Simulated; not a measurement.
# Sm2Co10, PBE: a self-consistent calculation at fixed positions

Program: an electronic-structure code (development build), plane waves with its own PAW datasets. The cell is strained, with displaced atoms. It was generated, and needn't be a real material.

## Input

Lengths are in Å, energies in eV and positions fractional. Keys for the starting density, mixing and convergence are left out.

```yaml
crystal:
  lattice:
    - [5.11471, 0.028152, -0.073212]
    - [-2.532975, 4.318664, 0.022432]
    - [-0.116038, -0.02594, 7.925812]
  atoms:
    - { symbol: Sm, position: [0.968189, 0.013169, 0.981785] }
    - { symbol: Sm, position: [0.028569, 0.993307, 0.475572] }
    - { symbol: Co, position: [0.302853, 0.670954, 0.005307] }
    - { symbol: Co, position: [0.337169, 0.710793, 0.49694] }
    - { symbol: Co, position: [0.652095, 0.344228, 0.981656] }
    - { symbol: Co, position: [0.700572, 0.325518, 0.508768] }
    - { symbol: Co, position: [0.553799, 0.066033, 0.245613] }
    - { symbol: Co, position: [0.489791, 0.998296, 0.726962] }
    - { symbol: Co, position: [0.532473, 0.550881, 0.285494] }
    - { symbol: Co, position: [0.555454, 0.538301, 0.735594] }
    - { symbol: Co, position: [0.989034, 0.496235, 0.252276] }
    - { symbol: Co, position: [0.050187, 0.581368, 0.740407] }
kpoints:
  mp_grid: { grid: [4, 4, 3], shift: [0.0, 0.5, 0.5] }
magnetization:
  spin_polarized: false
scf:
  occupations: { method: fermi_dirac }
  lower_state_search: "off"
hamiltonian:
  pseudopotentials: { kind: paw }
  xc: pbe
basis:
  ecutwfc: 420
```

## Result

- Free energy: -67739.9031 eV per cell, -5644.9919 eV per atom (its zero depends on the PAW datasets)
- Energy extrapolated to zero smearing: -67738.8729 eV per cell
- Valence electrons: 202
- k-points at the start of the run: 24
- Spin: not polarised

Electrons near each atom are the smooth valence density's integral over a sphere (radii in Å: Sm 1.40, Co 1.39). The spheres may overlap, only waves up to 11 Å⁻¹ are summed, and the values aren't ionic charges.

| Atom | Electrons |
|---|---|
| Sm 1 | 13.71 |
| Sm 2 | 13.84 |
| Co 3 | 16.62 |
| Co 4 | 17.05 |
| Co 5 | 16.67 |
| Co 6 | 16.96 |
| Co 7 | 16.90 |
| Co 8 | 17.08 |
| Co 9 | 16.72 |
| Co 10 | 16.75 |
| Co 11 | 16.89 |
| Co 12 | 16.96 |

Long-wave Fourier components of the smooth valence density, as its integral over the cell times exp(-iG·r), in electrons:

| h k l | d, Å | Re | Im |
|---|---|---|---|
| 0 0 1 | 7.923 | -8.16 | 1.49 |
| 1 0 0 | 4.425 | -30.5 | 8.18 |
| 1 -1 0 | 4.382 | -42.3 | -7.44 |
| 0 1 0 | 4.332 | -29.7 | 10.6 |
| 0 0 2 | 3.962 | -5.43 | 4.51 |
| 1 0 -1 | 3.910 | -1.76 | 2.57 |
| 1 -1 -1 | 3.870 | -3.24 | 2.89 |
| 1 0 1 | 3.818 | 9.44 | -2.12 |
| 0 1 -1 | 3.811 | 7.96 | -4.47 |
| 1 -1 1 | 3.800 | 10.2 | 2.17 |
| 0 1 1 | 3.791 | -10.3 | -2.65 |
| 1 0 -2 | 2.994 | 19.2 | -10.7 |
| 1 -1 -2 | 2.971 | 10.6 | -10.0 |
| 0 1 -2 | 2.933 | 16.5 | -3.34 |

This state isn't known to be the ground state.
